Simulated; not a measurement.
# SnCa, r2SCAN: a self-consistent calculation at fixed positions

Program: an electronic-structure code (development build), plane waves with its own PAW datasets. The cell is a known structure type with other elements put in, at an estimated volume. It was generated, and needn't be a real material.

## Input

Lengths are in Å, energies in eV and positions fractional. Keys for the starting density, mixing and convergence are left out.

```yaml
crystal:
  lattice:
    - [3.528487, 0.0, 0.0]
    - [0.0, 3.528487, 0.0]
    - [0.0, 0.0, 3.528487]
  atoms:
    - { symbol: Sn, position: [0.0, 0.0, 0.0] }
    - { symbol: Ca, position: [0.5, 0.5, 0.5] }
kpoints:
  mp_grid: { grid: [5, 5, 5], shift: [0.5, 0.5, 0.5] }
magnetization:
  spin_polarized: false
scf:
  occupations: { method: fermi_dirac }
  lower_state_search: "off"
hamiltonian:
  pseudopotentials: { kind: paw }
  xc: r2scan
basis:
  ecutwfc: 500
```

## Result

- Free energy: -7860.9109 eV per cell, -3930.4555 eV per atom (its zero depends on the PAW datasets)
- Energy extrapolated to zero smearing: -7860.8839 eV per cell
- Valence electrons: 24
- k-points at the start of the run: 10
- Spin: not polarised

Electrons near each atom are the smooth valence density's integral over a sphere (radii in Å: Sn 1.40, Ca 1.40). The spheres may overlap, only waves up to 11 Å⁻¹ are summed, and the values aren't ionic charges.

| Atom | Electrons |
|---|---|
| Sn 1 | 12.46 |
| Ca 2 | 8.67 |

Long-wave Fourier components of the smooth valence density, as the integral over the cell of the density times exp(-iG·r), in electrons:

| h k l | d, Å | Re | Im |
|---|---|---|---|
| 0 0 1 | 3.529 | 2.97 | 0.00 |
| 0 1 0 | 3.529 | 2.97 | 0.00 |
| 1 0 0 | 3.529 | 2.97 | 0.00 |
| 0 1 1 | 2.495 | 11.5 | 0.00 |
| 0 1 -1 | 2.495 | 11.5 | 0.00 |
| 1 0 1 | 2.495 | 11.5 | 0.00 |
| 1 0 -1 | 2.495 | 11.5 | 0.00 |
| 1 1 0 | 2.495 | 11.5 | 0.00 |
| 1 -1 0 | 2.495 | 11.5 | 0.00 |
| 1 1 1 | 2.037 | 1.51 | 0.00 |
| 1 1 -1 | 2.037 | 1.51 | 0.00 |
| 1 -1 1 | 2.037 | 1.51 | 0.00 |
| 1 -1 -1 | 2.037 | 1.51 | 0.00 |
| 0 0 2 | 1.764 | 7.25 | 0.00 |

This state isn't known to be the ground state.
